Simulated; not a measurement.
# Sr2Hg2Si2S8, r2SCAN: a self-consistent calculation at fixed positions

Program: an electronic-structure code (development build), plane waves with its own PAW datasets. The cell is a known structure type with other elements put in, at an estimated volume. It was generated, and needn't be a real material.

## Input

Lengths are in Å, energies in eV and positions fractional. Keys for the starting density, mixing and convergence are left out.

```yaml
crystal:
  lattice:
    - [-10.33643, 0.0, 0.0]
    - [0.0, -5.104379, 3.201779]
    - [0.0, 5.104379, 3.201779]
  atoms:
    - { symbol: Sr, position: [0.0, 0.0, 0.0] }
    - { symbol: Sr, position: [0.5, 0.0, 0.0] }
    - { symbol: Hg, position: [0.25, 0.61211, 0.27383] }
    - { symbol: Hg, position: [0.75, 0.27383, 0.61211] }
    - { symbol: Si, position: [0.25, 0.2701, 0.7057] }
    - { symbol: Si, position: [0.75, 0.7057, 0.2701] }
    - { symbol: S, position: [0.5834, 0.9133, 0.4641] }
    - { symbol: S, position: [0.4166, 0.4641, 0.9133] }
    - { symbol: S, position: [0.9166, 0.9133, 0.4641] }
    - { symbol: S, position: [0.0834, 0.4641, 0.9133] }
    - { symbol: S, position: [0.25, 0.9147, 0.7091] }
    - { symbol: S, position: [0.75, 0.7091, 0.9147] }
    - { symbol: S, position: [0.25, 0.1958, 0.3282] }
    - { symbol: S, position: [0.75, 0.3282, 0.1958] }
kpoints:
  mp_grid: { grid: [2, 4, 4], shift: [0.5, 0.0, 0.0] }
magnetization:
  spin_polarized: false
scf:
  occupations: { method: fermi_dirac, width: 0.0327 }
  lower_state_search: "off"
hamiltonian:
  pseudopotentials: { kind: paw }
  xc: r2scan
basis:
  ecutwfc: 500
```

## Result

- Free energy: -43306.7134 eV per cell, -3093.3367 eV per atom (its zero depends on the PAW datasets)
- Energy extrapolated to zero smearing: -43306.7134 eV per cell
- Valence electrons: 116
- k-points at the start of the run: 7
- Spin: not polarised

Electrons near each atom are the smooth valence density's integral over a sphere (radii in Å: Sr 1.40, Hg 1.40, Si 1.40, S 1.32). The spheres may overlap, only waves up to 11 Å⁻¹ are summed, and the values aren't ionic charges.

| Atom | Electrons |
|---|---|
| Sr 1 | 7.97 |
| Sr 2 | 7.97 |
| Hg 3 | 18.58 |
| Hg 4 | 18.58 |
| Si 5 | 4.03 |
| Si 6 | 4.03 |
| S 7 | 5.43 |
| S 8 | 5.43 |
| S 9 | 5.43 |
| S 10 | 5.43 |
| S 11 | 5.49 |
| S 12 | 5.49 |
| S 13 | 5.46 |
| S 14 | 5.46 |

Long-wave Fourier components of the smooth valence density, as its integral over the cell times exp(-iG·r), in electrons:

| h k l | d, Å | Re | Im |
|---|---|---|---|
| 0 0 1 | 5.425 | -0.64 | -4.72 |
| 0 1 0 | 5.425 | -0.64 | -4.72 |
| 2 0 0 | 5.168 | -33.2 | 0.00 |
| 0 1 -1 | 5.104 | -16.5 | 0.00 |
| 1 1 0 | 4.803 | 16.7 | 9.28 |
| 1 -1 0 | 4.803 | -16.7 | 9.28 |
| 1 0 1 | 4.803 | -16.7 | -9.28 |
| 1 0 -1 | 4.803 | 16.7 | -9.28 |
| 1 1 -1 | 4.577 | -24.7 | 0.00 |
| 1 -1 1 | 4.577 | 24.7 | 0.00 |
| 2 0 1 | 3.742 | 23.3 | 7.36 |
| 2 0 -1 | 3.742 | 23.3 | -7.36 |
| 2 1 0 | 3.742 | 23.3 | 7.36 |
| 2 -1 0 | 3.742 | 23.3 | -7.36 |

This state isn't known to be the ground state.
